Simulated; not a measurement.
# K2SnCl6, r2SCAN: a self-consistent calculation at fixed positions

Program: an electronic-structure code (development build), plane waves with its own PAW datasets. The cell is disordered. It was generated, and needn't be a real material.

## Input

Lengths are in Å, energies in eV and positions fractional. Keys for the starting density, mixing and convergence are left out.

```yaml
crystal:
  lattice:
    - [7.2939, 0.365069, -0.854458]
    - [0.068556, 5.419309, 0.444771]
    - [0.923687, 1.049436, 7.066076]
  atoms:
    - { symbol: K, position: [0.134434, 0.28654, 0.986996] }
    - { symbol: K, position: [0.893055, 0.866023, 0.581183] }
    - { symbol: Sn, position: [0.405641, 0.917414, 0.70099] }
    - { symbol: Cl, position: [0.540912, 0.502437, 0.5204] }
    - { symbol: Cl, position: [0.36559, 0.689609, 0.187088] }
    - { symbol: Cl, position: [0.19293, 0.335524, 0.446817] }
    - { symbol: Cl, position: [0.710962, 0.595142, 0.074096] }
    - { symbol: Cl, position: [0.694173, 0.253848, 0.853783] }
    - { symbol: Cl, position: [0.535195, 0.089433, 0.25682] }
kpoints:
  mp_grid: { grid: [3, 4, 3], shift: [0.0, 0.0, 0.0] }
magnetization:
  spin_polarized: false
scf:
  occupations: { method: tetrahedron }
  lower_state_search: "off"
hamiltonian:
  pseudopotentials: { kind: paw }
  xc: r2scan
basis:
  ecutwfc: 500
```

## Result

- Free energy: -15630.0568 eV per cell, -1736.6730 eV per atom (its zero depends on the PAW datasets)
- Valence electrons: 74
- k-points at the start of the run: 19
- Spin: not polarised

Electrons near each atom are the smooth valence density's integral over a sphere (radii in Å: K 1.40, Sn 1.40, Cl 1.28). The spheres may overlap, only waves up to 11 Å⁻¹ are summed, and the values aren't ionic charges.

| Atom | Electrons |
|---|---|
| K 1 | 7.78 |
| K 2 | 7.78 |
| Sn 3 | 11.79 |
| Cl 4 | 6.10 |
| Cl 5 | 6.07 |
| Cl 6 | 6.16 |
| Cl 7 | 6.08 |
| Cl 8 | 6.08 |
| Cl 9 | 6.06 |

Long-wave Fourier components of the smooth valence density, as the integral over the cell of the density times exp(-iG·r), in electrons:

| h k l | d, Å | Re | Im |
|---|---|---|---|
| 1 0 0 | 7.342 | -16.9 | -3.31 |
| 0 0 1 | 7.015 | -3.31 | 4.76 |
| 0 1 0 | 5.290 | 2.08 | -1.19 |
| 1 0 1 | 5.094 | 0.34 | 3.76 |
| 1 0 -1 | 5.050 | 4.58 | 2.02 |
| 0 1 1 | 4.775 | -6.43 | 3.70 |
| 1 1 0 | 4.396 | -5.95 | -7.71 |
| 1 -1 0 | 4.195 | -0.01 | 3.70 |
| 1 1 1 | 4.098 | 3.49 | -7.60 |
| 1 -1 -1 | 3.914 | -10.5 | 6.44 |
| 0 1 -1 | 3.827 | -3.64 | -15.3 |
| 2 0 0 | 3.671 | 0.53 | 1.06 |
| 0 0 2 | 3.507 | 3.01 | -9.58 |
| 1 1 -1 | 3.438 | -5.69 | -9.03 |

This state isn't known to be the ground state.
